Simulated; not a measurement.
# CeAu2In, a composed functional: a self-consistent calculation at fixed positions

Program: an electronic-structure code (development build), plane waves with its own PAW datasets. The cell matches entry 1510379 of the Crystallography Open Database, at 0.989 times its volume per atom.

## Input

Lengths are in Å, energies in eV and positions fractional. Keys for the starting density, mixing and convergence are left out.

```yaml
crystal:
  lattice:
    - [0.0, 3.53210695, 3.53210695]
    - [3.53210695, 0.0, 3.53210695]
    - [3.53210695, 3.53210695, 0.0]
  atoms:
    - { symbol: Ce, position: [0.0, 0.0, 0.0], spin: 1.0 }
    - { symbol: Au, position: [0.25, 0.25, 0.25], spin: 0.0 }
    - { symbol: Au, position: [0.75, 0.75, 0.75], spin: 0.0 }
    - { symbol: In, position: [0.5, 0.5, 0.5], spin: 0.0 }
kpoints:
  mp_grid: { grid: [5, 5, 5], shift: [0, 0, 0] }
magnetization:
  spin_polarized: true
scf:
  occupations: { method: fermi_dirac }
hamiltonian:
  pseudopotentials: { kind: paw }
  xc:
    exchange: pbe
    correlation: pbe
    exx: { coeff: 0.45, omega: 0.157 }
basis:
  ecutwfc: 420
```

## Result

- Free energy: -38499.5241 eV per cell, -9624.8810 eV per atom (its zero depends on the PAW datasets)
- Energy extrapolated to zero smearing: -38499.5012 eV per cell
- Valence electrons: 63
- k-points at the start of the run: 10
- Spin: collinear
- Total spin moment of the cell: about 1.1 μB

Electrons near each atom are the smooth valence density's integral over a sphere (radii in Å: Ce 1.40, Au 1.40, In 1.40). The spheres may overlap, only waves up to 11 Å⁻¹ are summed, and the values aren't ionic charges. The spin moments are the program's own, from other spheres that don't overlap.

| Atom | Electrons | Spin moment, μB |
|---|---|---|
| Ce 1 | 9.32 | 1.00 |
| Au 2 | 17.94 | 0.01 |
| Au 3 | 17.94 | 0.01 |
| In 4 | 11.41 | 0.01 |

Long-wave Fourier components of the smooth valence density, as its integral over the cell times exp(-iG·r), in electrons:

| h k l | d, Å | Re | Im |
|---|---|---|---|
| 0 0 1 | 4.079 | -2.59 | 0.00 |
| 0 1 0 | 4.079 | -2.59 | 0.00 |
| 1 0 0 | 4.079 | -2.59 | 0.00 |
| 1 1 1 | 4.079 | -2.59 | 0.00 |
| 0 1 1 | 3.532 | -12.4 | 0.00 |
| 1 0 1 | 3.532 | -12.4 | 0.00 |
| 1 1 0 | 3.532 | -12.4 | 0.00 |
| 0 1 -1 | 2.498 | 28.8 | 0.00 |
| 1 0 -1 | 2.498 | 28.8 | 0.00 |
| 1 1 2 | 2.498 | 28.8 | 0.00 |
| 1 2 1 | 2.498 | 28.8 | 0.00 |
| 1 -1 0 | 2.498 | 28.8 | 0.00 |
| 2 1 1 | 2.498 | 28.8 | 0.00 |
| 0 1 2 | 2.130 | -3.23 | 0.00 |

This state isn't known to be the ground state. An open f shell has many self-consistent states, and a run often ends in a higher one.
